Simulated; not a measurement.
# Zn2GaCdS4, PBE: a self-consistent calculation at fixed positions

Program: an electronic-structure code (development build), plane waves with its own PAW datasets. The cell is a known structure type with other elements put in, then strained and with its atoms displaced. It was generated, and needn't be a real material.

## Input

Lengths are in Å, energies in eV and positions fractional. Keys for the starting density, mixing and convergence are left out.

```yaml
crystal:
  lattice:
    - [-0.084089, 5.382519, -0.078847]
    - [5.520714, -0.084089, 0.055556]
    - [2.663471, 2.727048, -5.168439]
  atoms:
    - { symbol: Zn, position: [0.782112, 0.274224, 0.540065] }
    - { symbol: Zn, position: [0.257723, 0.7725, 0.511933] }
    - { symbol: Ga, position: [0.006605, 0.997053, 0.002807] }
    - { symbol: Cd, position: [0.500718, 0.519901, 0.99836] }
    - { symbol: S, position: [0.621578, 0.62381, 0.237529] }
    - { symbol: S, position: [0.316642, 0.866403, 0.78389] }
    - { symbol: S, position: [0.121711, 0.155574, 0.272831] }
    - { symbol: S, position: [0.866516, 0.361513, 0.774665] }
kpoints:
  mp_grid: { grid: [4, 4, 4], shift: [0.0, 0.5, 0.5] }
magnetization:
  spin_polarized: false
scf:
  occupations: { method: fermi_dirac }
  lower_state_search: "off"
hamiltonian:
  pseudopotentials: { kind: paw }
  xc: pbe
basis:
  ecutwfc: 420
```

## Result

- Free energy: -22284.7280 eV per cell, -2785.5910 eV per atom (its zero depends on the PAW datasets)
- Energy extrapolated to zero smearing: -22284.6818 eV per cell
- Valence electrons: 81
- k-points at the start of the run: 32
- Spin: not polarised

Electrons near each atom are the smooth valence density's integral over a sphere (radii in Å: Zn 1.40, Ga 1.40, Cd 1.40, S 1.32). The spheres may overlap, only waves up to 11 Å⁻¹ are summed, and the values aren't ionic charges.

| Atom | Electrons |
|---|---|
| Zn 1 | 11.72 |
| Zn 2 | 11.47 |
| Ga 3 | 12.51 |
| Cd 4 | 19.39 |
| S 5 | 5.61 |
| S 6 | 5.74 |
| S 7 | 5.56 |
| S 8 | 5.78 |

Long-wave Fourier components of the smooth valence density, as its integral over the cell times exp(-iG·r), in electrons:

| h k l | d, Å | Re | Im |
|---|---|---|---|
| 0 0 1 | 5.154 | 9.29 | 3.19 |
| 0 1 0 | 4.906 | -6.43 | 1.66 |
| 1 0 1 | 4.827 | -8.94 | 1.73 |
| 0 1 1 | 4.825 | -4.74 | 3.04 |
| 1 0 0 | 4.713 | -3.13 | -1.32 |
| 1 -1 0 | 3.912 | 6.84 | 0.67 |
| 1 1 1 | 3.794 | 8.67 | 7.01 |
| 1 -1 1 | 3.171 | 40.2 | -12.9 |
| 1 1 2 | 3.066 | 37.4 | -0.59 |
| 1 -1 -1 | 3.064 | 36.8 | 14.7 |
| 1 1 0 | 3.046 | 39.9 | -17.1 |
| 0 1 -1 | 2.943 | -5.58 | 2.23 |
| 1 0 2 | 2.935 | 0.00 | -1.59 |
| 0 1 2 | 2.891 | -5.74 | 3.87 |

This state isn't known to be the ground state.
